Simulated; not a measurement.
# KNb4As3, PBE: a self-consistent calculation at fixed positions

Program: an electronic-structure code (development build), plane waves with its own PAW datasets. The cell is a known structure type with other elements put in, then strained and with its atoms displaced. It was generated, and needn't be a real material.

## Input

Lengths are in Å, energies in eV and positions fractional. Keys for the starting density, mixing and convergence are left out.

```yaml
crystal:
  lattice:
    - [2.268096, 3.791724, -0.075514]
    - [-2.26223, 3.788337, -0.030318]
    - [-0.120687, -2.687207, 11.585813]
  atoms:
    - { symbol: K, position: [0.516908, 0.481764, 0.500611] }
    - { symbol: Nb, position: [0.081981, 0.093449, 0.272632] }
    - { symbol: Nb, position: [0.904564, 0.90818, 0.728132] }
    - { symbol: Nb, position: [0.299167, 0.307232, 0.898757] }
    - { symbol: Nb, position: [0.692889, 0.705278, 0.097922] }
    - { symbol: As, position: [0.236767, 0.217331, 0.682041] }
    - { symbol: As, position: [0.766766, 0.765633, 0.317351] }
    - { symbol: As, position: [0.009139, 0.99516, 0.002059] }
kpoints:
  mp_grid: { grid: [5, 5, 2], shift: [0.0, 0.0, 0.5] }
magnetization:
  spin_polarized: false
scf:
  occupations: { method: fermi_dirac }
  lower_state_search: "off"
hamiltonian:
  pseudopotentials: { kind: paw }
  xc: pbe
basis:
  ecutwfc: 420
```

## Result

- Free energy: -34314.3898 eV per cell, -4289.2987 eV per atom (its zero depends on the PAW datasets)
- Energy extrapolated to zero smearing: -34314.2423 eV per cell
- Valence electrons: 106
- k-points at the start of the run: 25
- Spin: not polarised

Electrons near each atom are the smooth valence density's integral over a sphere (radii in Å: K 1.40, Nb 1.40, As 1.40). The spheres may overlap, only waves up to 11 Å⁻¹ are summed, and the values aren't ionic charges.

| Atom | Electrons |
|---|---|
| K 1 | 7.90 |
| Nb 2 | 11.19 |
| Nb 3 | 11.20 |
| Nb 4 | 11.14 |
| Nb 5 | 11.14 |
| As 6 | 14.39 |
| As 7 | 14.37 |
| As 8 | 14.15 |

Long-wave Fourier components of the smooth valence density, as its integral over the cell times exp(-iG·r), in electrons:

| h k l | d, Å | Re | Im |
|---|---|---|---|
| 0 0 1 | 11.545 | 10.6 | 0.04 |
| 0 0 2 | 5.773 | -10.8 | -0.23 |
| 0 1 0 | 3.863 | 17.9 | -0.01 |
| 1 0 0 | 3.852 | 16.5 | 0.43 |
| 0 0 3 | 3.849 | 29.2 | -0.47 |
| 1 0 -1 | 3.821 | -11.4 | -0.74 |
| 0 1 -1 | 3.789 | -11.1 | 0.73 |
| 1 1 -1 | 3.778 | 18.8 | 0.61 |
| 1 1 0 | 3.680 | -10.9 | -0.75 |
| 0 1 1 | 3.550 | 29.9 | 1.82 |
| 1 1 -2 | 3.507 | 29.9 | 0.17 |
| 1 0 1 | 3.507 | 30.5 | -1.82 |
| 1 0 -2 | 3.438 | -9.94 | -0.79 |
| 0 1 -2 | 3.385 | -10.5 | 1.57 |

This state isn't known to be the ground state.
